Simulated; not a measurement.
# Te8Ir4Se, r2SCAN +U: a self-consistent calculation at fixed positions

Program: an electronic-structure code (development build), plane waves with its own PAW datasets. The cell is a crystal's, with a point defect. It was generated, and needn't be a real material.

## Input

Lengths are in Å, energies in eV and positions fractional. Keys for the starting density, mixing and convergence are left out.

```yaml
crystal:
  lattice:
    - [13.674068, -0.298316, -0.380644]
    - [-0.089796, 4.248938, 0.055304]
    - [-0.155719, 0.075162, 5.449171]
  atoms:
    - { symbol: Te, position: [0.306968, 0.252366, 0.191121] }
    - { symbol: Te, position: [0.193635, 0.748823, 0.695365] }
    - { symbol: Te, position: [0.805363, 0.251589, 0.301168] }
    - { symbol: Te, position: [0.692388, 0.753879, 0.798136] }
    - { symbol: Ir, position: [0.135784, 0.247859, 0.9827] }
    - { symbol: Ir, position: [0.363461, 0.74585, 0.476437] }
    - { symbol: Ir, position: [0.631855, 0.236844, 0.51774] }
    - { symbol: Ir, position: [0.865901, 0.75149, 0.02132] }
    - { symbol: Te, position: [0.949884, 0.249236, 0.768636] }
    - { symbol: Te, position: [0.549071, 0.758734, 0.260412] }
    - { symbol: Te, position: [0.447659, 0.254362, 0.728831] }
    - { symbol: Te, position: [0.052051, 0.765722, 0.227039] }
    - { symbol: Se, position: [0.586961, 0.32194, 0.983651] }
kpoints:
  mp_grid: { grid: [2, 4, 4], shift: [0.0, 0.0, 0.5] }
magnetization:
  spin_polarized: false
scf:
  occupations: { method: cold, width: 0.1335 }
  lower_state_search: "off"
hamiltonian:
  pseudopotentials: { kind: paw }
  xc: r2scan
  hubbard:
    projectors: all-electron-ortho-atomic
    sites: [{ species: Ir, l: d, u_eff: 0.53 }]
basis:
  ecutwfc: 500
```

## Result

- Free energy: -109228.3804 eV per cell, -8402.1831 eV per atom (its zero depends on the PAW datasets)
- Energy extrapolated to zero smearing: -109228.3834 eV per cell
- Valence electrons: 212
- k-points at the start of the run: 16
- Spin: not polarised

Electrons near each atom are the smooth valence density's integral over a sphere (radii in Å: Te 1.40, Ir 1.40, Se 1.40). The spheres may overlap, only waves up to 11 Å⁻¹ are summed, and the values aren't ionic charges.

| Atom | Electrons |
|---|---|
| Te 1 | 14.15 |
| Te 2 | 14.09 |
| Te 3 | 14.08 |
| Te 4 | 14.27 |
| Ir 5 | 16.00 |
| Ir 6 | 15.97 |
| Ir 7 | 16.11 |
| Ir 8 | 15.96 |
| Te 9 | 14.05 |
| Te 10 | 14.23 |
| Te 11 | 14.26 |
| Te 12 | 14.06 |
| Se 13 | 15.54 |

Eigenvalues of the Hubbard occupation matrices (for one spin):

- Ir 5 5d: 0.62 0.66 0.91 0.93 0.95
- Ir 6 5d: 0.64 0.65 0.92 0.93 0.94
- Ir 7 5d: 0.68 0.71 0.85 0.93 0.93
- Ir 8 5d: 0.62 0.67 0.92 0.92 0.95

Long-wave Fourier components of the smooth valence density, as its integral over the cell times exp(-iG·r), in electrons:

| h k l | d, Å | Re | Im |
|---|---|---|---|
| 1 0 0 | 13.649 | -13.7 | 7.20 |
| 2 0 0 | 6.824 | 1.88 | -13.0 |
| 0 0 1 | 5.441 | 14.8 | 0.64 |
| 1 0 -1 | 5.154 | 25.8 | 7.74 |
| 1 0 1 | 4.961 | 23.8 | 5.78 |
| 3 0 0 | 4.550 | 0.83 | 13.8 |
| 2 0 -1 | 4.375 | -2.50 | -12.0 |
| 0 1 0 | 4.245 | -3.13 | -11.6 |
| 2 0 1 | 4.144 | 14.8 | -10.5 |
| 1 -1 0 | 4.102 | -0.84 | -11.5 |
| 1 1 0 | 4.006 | 11.0 | 8.29 |
| 2 -1 0 | 3.674 | 0.94 | 7.10 |
| 3 0 -1 | 3.590 | -20.0 | 10.9 |
| 2 1 0 | 3.539 | -3.40 | -3.26 |

This state isn't known to be the ground state.
